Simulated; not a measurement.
# F6CdTi, r2SCAN +U: a self-consistent calculation at fixed positions

Program: an electronic-structure code (development build), plane waves with its own PAW datasets. The cell is strained, with displaced atoms. It was generated, and needn't be a real material.

## Input

Lengths are in Å, energies in eV and positions fractional. Keys for the starting density, mixing and convergence are left out.

```yaml
crystal:
  lattice:
    - [5.47274, -0.01754, 0.06687]
    - [-2.75156, 4.757406, -0.031309]
    - [-2.682423, 1.593815, 4.56125]
  atoms:
    - { symbol: F, position: [0.451815, 0.987219, 0.208711] }
    - { symbol: F, position: [0.00187, 0.218653, 0.180167] }
    - { symbol: F, position: [0.746457, 0.626884, 0.190721] }
    - { symbol: F, position: [0.613918, 0.049873, 0.786866] }
    - { symbol: F, position: [0.961811, 0.809003, 0.826242] }
    - { symbol: F, position: [0.217738, 0.36794, 0.8129] }
    - { symbol: Cd, position: [0.022405, 0.024111, 0.018646] }
    - { symbol: Ti, position: [0.514442, 0.501521, 0.487449] }
kpoints:
  mp_grid: { grid: [4, 4, 4], shift: [0.5, 0.0, 0.0] }
magnetization:
  spin_polarized: true
scf:
  occupations: { method: fermi_dirac }
hamiltonian:
  pseudopotentials: { kind: paw }
  xc: r2scan
  hubbard:
    projectors: all-electron-ortho-atomic
    sites: [{ species: Ti, l: d, u_eff: 5.94 }]
basis:
  ecutwfc: 500
```

## Result

- Free energy: -15623.8041 eV per cell, -1952.9755 eV per atom (its zero depends on the PAW datasets)
- Energy extrapolated to zero smearing: -15623.7873 eV per cell
- Valence electrons: 74
- k-points at the start of the run: 32
- Spin: collinear
- Total spin moment of the cell: about 2.0 μB

Electrons near each atom are the smooth valence density's integral over a sphere (radii in Å: F 0.96, Cd 1.40, Ti 1.40). The spheres may overlap, only waves up to 11 Å⁻¹ are summed, and the values aren't ionic charges. The spin moments are the program's own, from other spheres that don't overlap.

| Atom | Electrons | Spin moment, μB |
|---|---|---|
| F 1 | 6.68 | -0.08 |
| F 2 | 6.80 | 0.13 |
| F 3 | 6.73 | 0.05 |
| F 4 | 6.72 | -0.08 |
| F 5 | 6.81 | 0.11 |
| F 6 | 6.84 | 0.12 |
| Cd 7 | 20.69 | 0.28 |
| Ti 8 | 9.88 | 1.07 |

Eigenvalues of the Hubbard occupation matrices (spin up; spin down):

- Ti 8 3d: 0.03 0.04 0.08 0.42 0.99; 0.02 0.02 0.03 0.05 0.09

Long-wave Fourier components of the smooth valence density, as the integral over the cell of the density times exp(-iG·r), in electrons:

| h k l | d, Å | Re | Im |
|---|---|---|---|
| 0 0 1 | 4.593 | 20.9 | -2.75 |
| 1 0 0 | 4.503 | 9.96 | 2.42 |
| 0 1 0 | 4.488 | 14.6 | -4.23 |
| 1 -1 -1 | 4.465 | 12.2 | 2.84 |
| 1 -1 0 | 3.952 | 24.6 | 2.30 |
| 0 1 1 | 3.912 | 24.3 | -3.00 |
| 1 0 -1 | 3.858 | 22.1 | -2.95 |
| 1 0 1 | 2.814 | 25.5 | -0.65 |
| 0 1 -1 | 2.787 | 20.3 | -2.05 |
| 1 -1 -2 | 2.762 | 19.5 | -2.10 |
| 1 -2 -1 | 2.748 | 3.91 | -0.85 |
| 2 -1 -1 | 2.736 | 5.55 | -2.48 |
| 1 1 0 | 2.732 | 4.52 | -2.80 |
| 1 -1 1 | 2.406 | 5.25 | 0.46 |

This state isn't known to be the ground state.
